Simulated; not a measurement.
# H, revPBE: a self-consistent calculation at fixed positions

Program: an electronic-structure code (development build), plane waves with its own PAW datasets. The cell is a known structure type with other elements put in, then strained and with its atoms displaced. It was generated, and needn't be a real material.

## Input

Lengths are in Å, energies in eV and positions fractional. Keys for the starting density, mixing and convergence are left out.

```yaml
crystal:
  lattice:
    - [-0.020496, 1.513929, 1.513481]
    - [1.497484, -0.007715, 1.5007]
    - [1.501262, 1.504924, -0.011492]
  atoms:
    - { symbol: H, position: [0.021069, 0.987823, 0.970468] }
kpoints:
  mp_grid: { grid: [10, 10, 10], shift: [0.5, 0.5, 0.5] }
magnetization:
  spin_polarized: false
scf:
  occupations: { method: gaussian, width: 0.0254 }
  lower_state_search: "off"
hamiltonian:
  pseudopotentials: { kind: paw }
  xc: revpbe
basis:
  ecutwfc: 420
```

## Result

- Free energy: -14.1610 eV per cell, -14.1610 eV per atom (its zero depends on the PAW datasets)
- Energy extrapolated to zero smearing: -14.1609 eV per cell
- Valence electrons: 1
- k-points at the start of the run: 500
- Spin: not polarised

Electrons near each atom are the smooth valence density's integral over a sphere (radii in Å: H 0.66). The spheres may overlap, only waves up to 11 Å⁻¹ are summed, and the values aren't ionic charges.

| Atom | Electrons |
|---|---|
| H 1 | 0.41 |

Long-wave Fourier components of the smooth valence density, as its integral over the cell times exp(-iG·r), in electrons:

| h k l | d, Å | Re | Im |
|---|---|---|---|
| 1 0 0 | 1.762 | 0.22 | -0.03 |
| 0 0 1 | 1.748 | 0.22 | 0.04 |
| 0 1 0 | 1.742 | 0.22 | 0.02 |
| 1 1 1 | 1.730 | 0.21 | 0.03 |
| 1 0 1 | 1.513 | 0.16 | 0.01 |
| 1 1 0 | 1.513 | 0.16 | -0.01 |
| 0 1 1 | 1.509 | 0.15 | 0.04 |
| 1 0 -1 | 1.077 | 0.07 | -0.02 |
| 1 -1 0 | 1.075 | 0.07 | -0.01 |
| 2 1 1 | 1.070 | 0.07 | 0.00 |
| 0 1 -1 | 1.069 | 0.07 | -0.01 |
| 1 1 2 | 1.063 | 0.06 | 0.02 |
| 1 2 1 | 1.060 | 0.06 | 0.01 |
| 1 -1 -1 | 0.917 | 0.04 | -0.02 |

This state isn't known to be the ground state.
